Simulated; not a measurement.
# MnLiIn2, a composed functional: a self-consistent calculation at fixed positions

Program: an electronic-structure code (development build), plane waves with its own PAW datasets. The cell is a known structure type with other elements put in, then strained and with its atoms displaced. It was generated, and needn't be a real material.

## Input

Lengths are in Å, energies in eV and positions fractional. Keys for the starting density, mixing and convergence are left out.

```yaml
crystal:
  lattice:
    - [-0.059519, 3.279496, 3.011536]
    - [3.021442, 0.015849, 2.936169]
    - [3.046533, 3.229219, -0.009242]
  atoms:
    - { symbol: Mn, position: [0.020467, 0.978392, 0.008601] }
    - { symbol: Li, position: [0.474845, 0.513538, 0.49636] }
    - { symbol: In, position: [0.250039, 0.259211, 0.27665] }
    - { symbol: In, position: [0.759642, 0.723536, 0.767008] }
kpoints:
  mp_grid: { grid: [5, 5, 5], shift: [0.5, 0.0, 0.0] }
magnetization:
  spin_polarized: false
scf:
  occupations: { method: fermi_dirac }
  lower_state_search: "off"
hamiltonian:
  pseudopotentials: { kind: paw }
  xc: { exchange: r2scan, correlation: pbesol }
basis:
  ecutwfc: 500
```

## Result

- Free energy: -15353.1602 eV per cell, -3838.2901 eV per atom (its zero depends on the PAW datasets)
- Energy extrapolated to zero smearing: -15353.0886 eV per cell
- Valence electrons: 44
- k-points at the start of the run: 63
- Spin: not polarised

Electrons near each atom are the smooth valence density's integral over a sphere (radii in Å: Mn 1.40, Li 1.40, In 1.40). The spheres may overlap, only waves up to 11 Å⁻¹ are summed, and the values aren't ionic charges.

| Atom | Electrons |
|---|---|
| Mn 1 | 14.73 |
| Li 2 | 3.20 |
| In 3 | 11.80 |
| In 4 | 11.78 |

Long-wave Fourier components of the smooth valence density, as its integral over the cell times exp(-iG·r), in electrons:

| h k l | d, Å | Re | Im |
|---|---|---|---|
| 1 0 0 | 3.641 | 10.0 | -1.88 |
| 0 0 1 | 3.565 | 8.93 | -0.60 |
| 1 1 1 | 3.546 | 11.4 | -0.97 |
| 0 1 0 | 3.521 | 7.40 | 1.65 |
| 1 0 1 | 3.246 | -3.24 | 1.08 |
| 0 1 1 | 3.063 | -2.75 | 2.04 |
| 1 1 0 | 2.977 | -2.72 | -0.14 |
| 1 -1 0 | 2.239 | 20.5 | -2.73 |
| 2 1 1 | 2.217 | 20.4 | -2.62 |
| 1 1 2 | 2.216 | 20.2 | -3.32 |
| 0 1 -1 | 2.171 | 19.8 | 3.37 |
| 1 0 -1 | 2.165 | 20.1 | 0.73 |
| 1 2 1 | 2.106 | 19.3 | 0.13 |
| 2 0 1 | 1.953 | 5.31 | -2.66 |

This state isn't known to be the ground state.
